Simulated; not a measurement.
# La2S2O2Ag2, PBE: a self-consistent calculation at fixed positions

Program: an electronic-structure code (development build), plane waves with its own PAW datasets. The cell matches entry 1509432 of the Crystallography Open Database, at 0.982 times its volume per atom.

## Input

Lengths are in Å, energies in eV and positions fractional. Keys for the starting density, mixing and convergence are left out.

```yaml
crystal:
  lattice:
    - [4.042641, 0.0, 0.0]
    - [0.0, 4.042641, 0.0]
    - [0.0, 0.0, 9.008718]
  atoms:
    - { symbol: La, position: [0.25, 0.25, 0.13612] }
    - { symbol: La, position: [0.75, 0.75, 0.86388] }
    - { symbol: S, position: [0.25, 0.25, 0.69432] }
    - { symbol: S, position: [0.75, 0.75, 0.30568] }
    - { symbol: O, position: [0.75, 0.25, 0.0] }
    - { symbol: O, position: [0.25, 0.75, 0.0] }
    - { symbol: Ag, position: [0.75, 0.25, 0.5] }
    - { symbol: Ag, position: [0.25, 0.75, 0.5] }
kpoints:
  mp_grid: { grid: [5, 5, 2], shift: [0.0, 0.0, 0.0] }
magnetization:
  spin_polarized: false
scf:
  occupations: { method: fermi_dirac }
  lower_state_search: "off"
hamiltonian:
  pseudopotentials: { kind: paw }
  xc: pbe
total_charge: 1
basis:
  ecutwfc: 420
```

## Result

- Free energy: -30642.1366 eV per cell, -3830.2671 eV per atom (its zero depends on the PAW datasets)
- Energy extrapolated to zero smearing: -30642.0589 eV per cell
- Valence electrons: 83
- k-points at the start of the run: 12
- Spin: not polarised

Electrons near each atom are the smooth valence density's integral over a sphere (radii in Å: La 1.40, S 1.32, O 0.95, Ag 1.40). The spheres may overlap, only waves up to 11 Å⁻¹ are summed, and the values aren't ionic charges.

| Atom | Electrons |
|---|---|
| La 1 | 8.23 |
| La 2 | 8.23 |
| S 3 | 5.18 |
| S 4 | 5.18 |
| O 5 | 5.68 |
| O 6 | 5.68 |
| Ag 7 | 17.99 |
| Ag 8 | 17.99 |

Long-wave Fourier components of the smooth valence density, as its integral over the cell times exp(-iG·r), in electrons:

| h k l | d, Å | Re | Im |
|---|---|---|---|
| 0 0 1 | 9.009 | -15.4 | 0.00 |
| 0 0 2 | 4.504 | 33.8 | 0.00 |
| 0 1 1 | 3.688 | -1.63 | 0.00 |
| 0 1 -1 | 3.688 | 1.63 | 0.00 |
| 1 0 1 | 3.688 | -1.63 | 0.00 |
| 1 0 -1 | 3.688 | 1.63 | 0.00 |
| 0 1 2 | 3.009 | -11.4 | 0.00 |
| 0 1 -2 | 3.009 | 11.4 | 0.00 |
| 1 0 2 | 3.009 | -11.4 | 0.00 |
| 1 0 -2 | 3.009 | 11.4 | 0.00 |
| 0 0 3 | 3.003 | -18.5 | 0.00 |
| 1 1 0 | 2.859 | 21.0 | 0.00 |
| 1 -1 0 | 2.859 | -21.0 | 0.00 |
| 1 1 1 | 2.725 | -17.9 | 0.00 |

This state isn't known to be the ground state.
